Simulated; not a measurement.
# Cs2PbCl6, r2SCAN: a self-consistent calculation at fixed positions

Program: an electronic-structure code (development build), plane waves with its own PAW datasets. The cell is strained, with displaced atoms. It was generated, and needn't be a real material.

## Input

Lengths are in Å, energies in eV and positions fractional. Keys for the starting density, mixing and convergence are left out.

```yaml
crystal:
  lattice:
    - [0.075218, 5.379409, 5.251399]
    - [5.222791, 0.118013, 5.208604]
    - [5.260274, 5.374097, 0.080529]
  atoms:
    - { symbol: Cs, position: [0.245062, 0.255251, 0.252073] }
    - { symbol: Cs, position: [0.725115, 0.756012, 0.757493] }
    - { symbol: Pb, position: [0.000433, 0.981765, 0.011795] }
    - { symbol: Cl, position: [0.759687, 0.236898, 0.268378] }
    - { symbol: Cl, position: [0.248387, 0.733867, 0.245225] }
    - { symbol: Cl, position: [0.242416, 0.772854, 0.770677] }
    - { symbol: Cl, position: [0.770067, 0.241079, 0.74323] }
    - { symbol: Cl, position: [0.256092, 0.222813, 0.750171] }
    - { symbol: Cl, position: [0.739974, 0.734335, 0.275516] }
kpoints:
  mp_grid: { grid: [3, 3, 3], shift: [0.5, 0.5, 0.5] }
magnetization:
  spin_polarized: false
scf:
  occupations: { method: fermi_dirac, width: 0.0108 }
  lower_state_search: "off"
hamiltonian:
  pseudopotentials: { kind: paw }
  xc: r2scan
basis:
  ecutwfc: 500
```

## Result

- Free energy: -29807.8584 eV per cell, -3311.9843 eV per atom (its zero depends on the PAW datasets)
- Energy extrapolated to zero smearing: -29807.8584 eV per cell
- Valence electrons: 74
- k-points at the start of the run: 14
- Spin: not polarised

Electrons near each atom are the smooth valence density's integral over a sphere (radii in Å: Cs 1.40, Pb 1.40, Cl 1.28). The spheres may overlap, only waves up to 11 Å⁻¹ are summed, and the values aren't ionic charges.

| Atom | Electrons |
|---|---|
| Cs 1 | 6.68 |
| Cs 2 | 6.68 |
| Pb 3 | 11.93 |
| Cl 4 | 6.15 |
| Cl 5 | 6.20 |
| Cl 6 | 6.27 |
| Cl 7 | 6.17 |
| Cl 8 | 6.19 |
| Cl 9 | 6.16 |

Long-wave Fourier components of the smooth valence density, as the integral over the cell of the density times exp(-iG·r), in electrons:

| h k l | d, Å | Re | Im |
|---|---|---|---|
| 1 1 1 | 6.151 | 14.7 | 0.38 |
| 1 0 0 | 6.035 | 11.5 | -0.15 |
| 0 0 1 | 6.026 | 10.7 | -0.79 |
| 0 1 0 | 5.971 | 12.9 | 1.23 |
| 1 0 1 | 5.316 | 9.97 | -3.60 |
| 0 1 1 | 5.203 | 10.2 | 4.82 |
| 1 1 0 | 5.189 | 10.1 | -1.32 |
| 1 1 2 | 3.759 | 8.73 | 1.22 |
| 2 1 1 | 3.757 | 8.24 | -0.84 |
| 1 2 1 | 3.687 | 8.54 | 2.37 |
| 1 -1 0 | 3.679 | 8.18 | -0.02 |
| 0 1 -1 | 3.670 | 8.08 | 0.14 |
| 1 0 -1 | 3.661 | 8.12 | -1.03 |
| 2 1 2 | 3.234 | 7.03 | -0.49 |

This state isn't known to be the ground state.
